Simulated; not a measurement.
# O2Na5HgS, Hartree-Fock: a self-consistent calculation at fixed positions

Program: an electronic-structure code (development build), plane waves with its own PAW datasets. The cell is a known structure type with other elements put in, at an estimated volume. It was generated, and needn't be a real material.

## Input

Lengths are in Å, energies in eV and positions fractional. Keys for the starting density, mixing and convergence are left out.

```yaml
crystal:
  lattice:
    - [4.654973, 0.0, 0.0]
    - [0.0, 4.654973, 0.0]
    - [0.0, 0.0, 8.380896]
  atoms:
    - { symbol: O, position: [0.0, 0.0, 0.2198] }
    - { symbol: O, position: [0.0, 0.0, 0.7802] }
    - { symbol: Na, position: [0.5, 0.0, 0.2622] }
    - { symbol: Na, position: [0.0, 0.5, 0.2622] }
    - { symbol: Na, position: [0.5, 0.0, 0.7378] }
    - { symbol: Na, position: [0.0, 0.5, 0.7378] }
    - { symbol: Hg, position: [0.0, 0.0, 0.0] }
    - { symbol: Na, position: [0.0, 0.0, 0.5] }
    - { symbol: S, position: [0.5, 0.5, 0.5] }
kpoints:
  mp_grid: { grid: [3, 3, 1], shift: [0, 0, 0] }
magnetization:
  spin_polarized: false
scf:
  occupations: { method: fermi_dirac }
hamiltonian:
  pseudopotentials: { kind: paw }
  xc: hf
basis:
  ecutwfc: 420
```

## Result

The hybrid ran on the mesh above. Its free energy and density were then corrected to a 4×4×2 mesh, by adding the change that a PBE run showed between the two meshes.

- Free energy: -23076.2000 eV per cell, -2564.0222 eV per atom (its zero depends on the PAW datasets)
- Valence electrons: 83
- k-points at the start of the run: 3
- Spin: not polarised

Electrons near each atom are the smooth valence density's integral over a sphere (radii in Å: O 0.95, Na 1.40, Hg 1.40, S 1.32). The spheres may overlap, only waves up to 11 Å⁻¹ are summed, and the values aren't ionic charges.

| Atom | Electrons |
|---|---|
| O 1 | 5.88 |
| O 2 | 5.88 |
| Na 3 | 8.31 |
| Na 4 | 8.31 |
| Na 5 | 8.31 |
| Na 6 | 8.31 |
| Hg 7 | 19.33 |
| Na 8 | 8.27 |
| S 9 | 5.30 |

Long-wave Fourier components of the smooth valence density, as its integral over the cell times exp(-iG·r), in electrons:

| h k l | d, Å | Re | Im |
|---|---|---|---|
| 0 0 1 | 8.381 | 4.18 | 0.00 |
| 0 1 0 | 4.655 | 30.3 | 0.00 |
| 1 0 0 | 4.655 | 30.3 | 0.00 |
| 0 0 2 | 4.190 | -12.6 | 0.00 |
| 0 1 1 | 4.069 | 13.8 | 0.00 |
| 0 1 -1 | 4.069 | 13.8 | 0.00 |
| 1 0 1 | 4.069 | 13.8 | 0.00 |
| 1 0 -1 | 4.069 | 13.8 | 0.00 |
| 1 1 0 | 3.292 | 5.71 | 0.00 |
| 1 -1 0 | 3.292 | 5.71 | 0.00 |
| 0 1 2 | 3.114 | 7.70 | 0.00 |
| 0 1 -2 | 3.114 | 7.70 | 0.00 |
| 1 0 2 | 3.114 | 7.70 | 0.00 |
| 1 0 -2 | 3.114 | 7.70 | 0.00 |

This state isn't known to be the ground state.
